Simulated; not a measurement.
# NBrH4, a composed functional: a self-consistent calculation at fixed positions

Program: an electronic-structure code (development build), plane waves with its own PAW datasets. The cell matches entry 1008127 of the Crystallography Open Database, at 0.979 times its volume per atom.

## Input

Lengths are in Å, energies in eV and positions fractional. Keys for the starting density, mixing and convergence are left out.

```yaml
crystal:
  lattice:
    - [3.971804, 0.0, 0.0]
    - [0.0, 3.971804, 0.0]
    - [0.0, 0.0, 3.971804]
  atoms:
    - { symbol: "N", position: [0.0, 0.0, 0.0] }
    - { symbol: Br, position: [0.5, 0.5, 0.5] }
    - { symbol: H, position: [0.148, 0.148, 0.148] }
    - { symbol: H, position: [0.148, 0.852, 0.852] }
    - { symbol: H, position: [0.852, 0.852, 0.148] }
    - { symbol: H, position: [0.852, 0.148, 0.852] }
kpoints:
  mp_grid: { grid: [5, 5, 5], shift: [0.5, 0.5, 0.5] }
magnetization:
  spin_polarized: false
scf:
  occupations: { method: fermi_dirac, width: 0.0151 }
  lower_state_search: "off"
hamiltonian:
  pseudopotentials: { kind: paw }
  xc: { exchange: r2scan, correlation: pbe }
basis:
  ecutwfc: 500
```

## Result

- Free energy: -3244.9548 eV per cell, -540.8258 eV per atom (its zero depends on the PAW datasets)
- Energy extrapolated to zero smearing: -3244.9548 eV per cell
- Valence electrons: 16
- k-points at the start of the run: 10
- Spin: not polarised

Electrons near each atom are the smooth valence density's integral over a sphere (radii in Å: N 1.02, Br 1.40, H 0.66). The spheres may overlap, only waves up to 11 Å⁻¹ are summed, and the values aren't ionic charges.

| Atom | Electrons |
|---|---|
| N 1 | 5.72 |
| Br 2 | 6.16 |
| H 3 | 0.94 |
| H 4 | 0.94 |
| H 5 | 0.94 |
| H 6 | 0.94 |

Long-wave Fourier components of the smooth valence density, as its integral over the cell times exp(-iG·r), in electrons:

| h k l | d, Å | Re | Im |
|---|---|---|---|
| 0 0 1 | 3.972 | 1.25 | 0.00 |
| 0 1 0 | 3.972 | 1.25 | 0.00 |
| 1 0 0 | 3.972 | 1.25 | 0.00 |
| 0 1 1 | 2.808 | 6.58 | 0.00 |
| 0 1 -1 | 2.808 | 6.58 | 0.00 |
| 1 0 1 | 2.808 | 6.58 | 0.00 |
| 1 0 -1 | 2.808 | 6.58 | 0.00 |
| 1 1 0 | 2.808 | 6.58 | 0.00 |
| 1 -1 0 | 2.808 | 6.58 | 0.00 |
| 1 1 1 | 2.293 | 1.69 | 0.82 |
| 1 1 -1 | 2.293 | 1.69 | -0.82 |
| 1 -1 1 | 2.293 | 1.69 | -0.82 |
| 1 -1 -1 | 2.293 | 1.69 | 0.82 |
| 0 0 2 | 1.986 | 2.54 | 0.00 |

This state isn't known to be the ground state.
